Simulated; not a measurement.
# La2Se4V2O2, r2SCAN: a self-consistent calculation at fixed positions

Program: an electronic-structure code (development build), plane waves with its own PAW datasets. The cell is strained, with displaced atoms. It was generated, and needn't be a real material.

## Input

Lengths are in Å, energies in eV and positions fractional. Keys for the starting density, mixing and convergence are left out.

```yaml
crystal:
  lattice:
    - [0.142593, 3.739243, -0.035085]
    - [5.607565, -1.654726, -0.02337]
    - [0.086316, 0.077208, -8.6549]
  atoms:
    - { symbol: La, position: [0.215264, 0.459471, 0.80773] }
    - { symbol: La, position: [0.746046, 0.54262, 0.205196] }
    - { symbol: Se, position: [0.949578, 0.893721, 0.777837] }
    - { symbol: Se, position: [0.071798, 0.109994, 0.200917] }
    - { symbol: Se, position: [0.676133, 0.293963, 0.546561] }
    - { symbol: Se, position: [0.343755, 0.730122, 0.484363] }
    - { symbol: V, position: [0.488542, 0.990674, 0.99844] }
    - { symbol: V, position: [0.003069, 0.980234, 0.501579] }
    - { symbol: O, position: [0.684672, 0.292891, 0.943057] }
    - { symbol: O, position: [0.358805, 0.638549, 0.058228] }
kpoints:
  mp_grid: { grid: [5, 3, 2], shift: [0.5, 0.5, 0.0] }
magnetization:
  spin_polarized: false
scf:
  occupations: { method: fermi_dirac, width: 0.0431 }
  lower_state_search: "off"
hamiltonian:
  pseudopotentials: { kind: paw }
  xc: r2scan
basis:
  ecutwfc: 500
```

## Result

- Free energy: -41426.3801 eV per cell, -4142.6380 eV per atom (its zero depends on the PAW datasets)
- Energy extrapolated to zero smearing: -41426.3421 eV per cell
- Valence electrons: 124
- k-points at the start of the run: 16
- Spin: not polarised

Electrons near each atom are the smooth valence density's integral over a sphere (radii in Å: La 1.40, Se 1.40, V 1.40, O 0.95). The spheres may overlap, only waves up to 11 Å⁻¹ are summed, and the values aren't ionic charges.

| Atom | Electrons |
|---|---|
| La 1 | 8.28 |
| La 2 | 8.32 |
| Se 3 | 15.26 |
| Se 4 | 15.21 |
| Se 5 | 15.21 |
| Se 6 | 15.40 |
| V 7 | 12.52 |
| V 8 | 12.42 |
| O 9 | 5.79 |
| O 10 | 5.79 |

Long-wave Fourier components of the smooth valence density, as its integral over the cell times exp(-iG·r), in electrons:

| h k l | d, Å | Re | Im |
|---|---|---|---|
| 0 0 1 | 8.653 | -5.58 | 3.35 |
| 0 1 0 | 5.666 | 18.4 | 1.15 |
| 0 1 1 | 4.776 | -3.32 | -3.15 |
| 0 1 -1 | 4.705 | 6.16 | -4.57 |
| 0 0 2 | 4.327 | 18.8 | -7.04 |
| 1 0 0 | 3.626 | 6.29 | -0.75 |
| 1 -1 0 | 3.467 | 1.85 | -1.05 |
| 0 1 2 | 3.466 | -6.56 | 2.02 |
| 0 1 -2 | 3.412 | 10.4 | 1.94 |
| 1 0 1 | 3.371 | -11.9 | 0.12 |
| 1 0 -1 | 3.318 | 0.95 | -2.94 |
| 1 -1 1 | 3.231 | 4.63 | -0.44 |
| 1 -1 -1 | 3.206 | -3.00 | 6.87 |
| 0 0 3 | 2.884 | -32.9 | 3.41 |

This state isn't known to be the ground state.
